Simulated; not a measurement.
# InLu3N, a composed functional: a self-consistent calculation at fixed positions

Program: an electronic-structure code (development build), plane waves with its own PAW datasets. The cell matches entry 1533904 of the Crystallography Open Database, at 1.035 times its volume per atom.

## Input

Lengths are in Å, energies in eV and positions fractional. Keys for the starting density, mixing and convergence are left out.

```yaml
crystal:
  lattice:
    - [4.724809, 0.0, 0.0]
    - [0.0, 4.724809, 0.0]
    - [0.0, 0.0, 4.724809]
  atoms:
    - { symbol: In, position: [0.0, 0.0, 0.0] }
    - { symbol: Lu, position: [0.5, 0.5, 0.0] }
    - { symbol: Lu, position: [0.0, 0.5, 0.5] }
    - { symbol: Lu, position: [0.5, 0.0, 0.5] }
    - { symbol: "N", position: [0.5, 0.5, 0.5] }
kpoints:
  mp_grid: { grid: [4, 4, 4], shift: [0.0, 0.0, 0.0] }
magnetization:
  spin_polarized: false
scf:
  occupations: { method: fermi_dirac }
  lower_state_search: "off"
hamiltonian:
  pseudopotentials: { kind: paw }
  xc: { exchange: r2scan, correlation: pbesol }
basis:
  ecutwfc: 500
```

## Result

- Free energy: -50278.7723 eV per cell, -10055.7545 eV per atom (its zero depends on the PAW datasets)
- Energy extrapolated to zero smearing: -50278.7447 eV per cell
- Valence electrons: 93
- k-points at the start of the run: 10
- Spin: not polarised

Electrons near each atom are the smooth valence density's integral over a sphere (radii in Å: In 1.40, Lu 1.40, N 1.02). The spheres may overlap, only waves up to 11 Å⁻¹ are summed, and the values aren't ionic charges.

| Atom | Electrons |
|---|---|
| In 1 | 11.59 |
| Lu 2 | 22.95 |
| Lu 3 | 22.95 |
| Lu 4 | 22.95 |
| N 5 | 4.94 |

Long-wave Fourier components of the smooth valence density, as its integral over the cell times exp(-iG·r), in electrons:

| h k l | d, Å | Re | Im |
|---|---|---|---|
| 0 0 1 | 4.725 | -15.0 | 0.00 |
| 0 1 0 | 4.725 | -15.0 | 0.00 |
| 1 0 0 | 4.725 | -15.0 | 0.00 |
| 0 1 1 | 3.341 | -6.10 | 0.00 |
| 0 1 -1 | 3.341 | -6.10 | 0.00 |
| 1 0 1 | 3.341 | -6.10 | 0.00 |
| 1 0 -1 | 3.341 | -6.10 | 0.00 |
| 1 1 0 | 3.341 | -6.10 | 0.00 |
| 1 -1 0 | 3.341 | -6.10 | 0.00 |
| 1 1 1 | 2.728 | 52.2 | 0.00 |
| 1 1 -1 | 2.728 | 52.2 | 0.00 |
| 1 -1 1 | 2.728 | 52.2 | 0.00 |
| 1 -1 -1 | 2.728 | 52.2 | 0.00 |
| 0 0 2 | 2.362 | 52.5 | 0.00 |

This state isn't known to be the ground state.
